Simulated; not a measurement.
# Ga2LaZr2, a composed functional: a self-consistent calculation at fixed positions

Program: an electronic-structure code (development build), plane waves with its own PAW datasets. The cell is a known structure type with other elements put in, at an estimated volume. It was generated, and needn't be a real material.

## Input

Lengths are in Å, energies in eV and positions fractional. Keys for the starting density, mixing and convergence are left out.

```yaml
crystal:
  lattice:
    - [0.0, 4.371317, 0.0]
    - [4.371317, 0.0, 0.0]
    - [2.185659, 2.185659, -4.992572]
  atoms:
    - { symbol: Ga, position: [0.375, 0.375, 0.25] }
    - { symbol: Ga, position: [0.625, 0.625, 0.75] }
    - { symbol: La, position: [0.0, 0.0, 0.0] }
    - { symbol: Zr, position: [0.75, 0.25, 0.5] }
    - { symbol: Zr, position: [0.25, 0.75, 0.5] }
kpoints:
  mp_grid: { grid: [5, 5, 4], shift: [0.5, 0.5, 0.0] }
magnetization:
  spin_polarized: false
scf:
  occupations: { method: fermi_dirac }
  lower_state_search: "off"
hamiltonian:
  pseudopotentials: { kind: paw }
  xc:
    exchange: { pbe: { weight: 1.0, kappa: 1.151, mu: 0.2239 } }
    correlation: lda
basis:
  ecutwfc: 420
```

## Result

- Free energy: -22439.7975 eV per cell, -4487.9595 eV per atom (its zero depends on the PAW datasets)
- Energy extrapolated to zero smearing: -22439.7336 eV per cell
- Valence electrons: 61
- k-points at the start of the run: 33
- Spin: not polarised

Electrons near each atom are the smooth valence density's integral over a sphere (radii in Å: Ga 1.40, La 1.40, Zr 1.40). The spheres may overlap, only waves up to 11 Å⁻¹ are summed, and the values aren't ionic charges.

| Atom | Electrons |
|---|---|
| Ga 1 | 12.74 |
| Ga 2 | 12.74 |
| La 3 | 8.40 |
| Zr 4 | 10.58 |
| Zr 5 | 10.58 |

Long-wave Fourier components of the smooth valence density, as its integral over the cell times exp(-iG·r), in electrons:

| h k l | d, Å | Re | Im |
|---|---|---|---|
| 0 0 1 | 4.993 | -10.9 | 0.00 |
| 0 1 0 | 4.004 | -8.81 | 0.00 |
| 0 1 1 | 4.004 | -8.81 | 0.00 |
| 1 0 0 | 4.004 | -8.81 | 0.00 |
| 1 0 1 | 4.004 | -8.81 | 0.00 |
| 1 1 1 | 3.091 | 10.5 | 0.00 |
| 1 -1 0 | 3.091 | 10.5 | 0.00 |
| 0 1 2 | 2.648 | 15.3 | 0.00 |
| 0 1 -1 | 2.648 | 15.3 | 0.00 |
| 1 0 2 | 2.648 | 15.3 | 0.00 |
| 1 0 -1 | 2.648 | 15.3 | 0.00 |
| 1 1 0 | 2.628 | 13.2 | 0.00 |
| 1 1 2 | 2.628 | 13.2 | 0.00 |
| 1 -1 1 | 2.628 | 13.2 | 0.00 |

This state isn't known to be the ground state.
